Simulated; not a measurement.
# Br6Mo2Cs2, a composed functional: a self-consistent calculation at fixed positions

Program: an electronic-structure code (development build), plane waves with its own PAW datasets. The cell is a known structure type with other elements put in, at an estimated volume. It was generated, and needn't be a real material.

## Input

Lengths are in Å, energies in eV and positions fractional. Keys for the starting density, mixing and convergence are left out.

```yaml
crystal:
  lattice:
    - [3.821639, 6.619272, 0.0]
    - [-3.821639, 6.619272, 0.0]
    - [0.0, 0.0, 6.346437]
  atoms:
    - { symbol: Br, position: [0.163, 0.163, 0.25] }
    - { symbol: Br, position: [0.837, 0.326, 0.75] }
    - { symbol: Br, position: [0.674, 0.163, 0.25] }
    - { symbol: Br, position: [0.837, 0.837, 0.75] }
    - { symbol: Br, position: [0.163, 0.674, 0.25] }
    - { symbol: Br, position: [0.326, 0.837, 0.75] }
    - { symbol: Mo, position: [0.0, 0.0, 0.0] }
    - { symbol: Mo, position: [0.0, 0.0, 0.5] }
    - { symbol: Cs, position: [0.3333, 0.3334, 0.75] }
    - { symbol: Cs, position: [0.6666, 0.6667, 0.25] }
kpoints:
  mp_grid: { grid: [3, 3, 3], shift: [0.0, 0.0, 0.0] }
magnetization:
  spin_polarized: false
scf:
  occupations: { method: fermi_dirac }
  lower_state_search: "off"
hamiltonian:
  pseudopotentials: { kind: paw }
  xc: { exchange: r2scan, correlation: pbesol }
basis:
  ecutwfc: 500
```

## Result

- Free energy: -38146.2066 eV per cell, -3814.6207 eV per atom (its zero depends on the PAW datasets)
- Energy extrapolated to zero smearing: -38145.9925 eV per cell
- Valence electrons: 88
- k-points at the start of the run: 8
- Spin: not polarised

Electrons near each atom are the smooth valence density's integral over a sphere (radii in Å: Br 1.40, Mo 1.40, Cs 1.40). The spheres may overlap, only waves up to 11 Å⁻¹ are summed, and the values aren't ionic charges.

| Atom | Electrons |
|---|---|
| Br 1 | 6.18 |
| Br 2 | 6.18 |
| Br 3 | 6.18 |
| Br 4 | 6.18 |
| Br 5 | 6.18 |
| Br 6 | 6.18 |
| Mo 7 | 12.42 |
| Mo 8 | 12.42 |
| Cs 9 | 6.68 |
| Cs 10 | 6.68 |

Long-wave Fourier components of the smooth valence density, as its integral over the cell times exp(-iG·r), in electrons:

| h k l | d, Å | Re | Im |
|---|---|---|---|
| 1 0 0 | 6.619 | 24.2 | 0.00 |
| 0 1 0 | 6.619 | 24.2 | 0.00 |
| 1 1 0 | 6.619 | 24.2 | 0.00 |
| 1 0 1 | 4.581 | 1.32 | 0.00 |
| 1 0 -1 | 4.581 | -1.32 | 0.00 |
| 0 1 1 | 4.581 | 1.32 | 0.00 |
| 0 1 -1 | 4.581 | -1.32 | 0.00 |
| 1 1 1 | 4.581 | -1.32 | 0.00 |
| 1 1 -1 | 4.581 | 1.32 | 0.00 |
| 1 -1 0 | 3.822 | 19.4 | 0.01 |
| 2 1 0 | 3.822 | 19.4 | 0.00 |
| 1 2 0 | 3.822 | 19.4 | 0.00 |
| 2 0 0 | 3.310 | 3.19 | 0.00 |
| 0 2 0 | 3.310 | 3.19 | 0.00 |

This state isn't known to be the ground state.
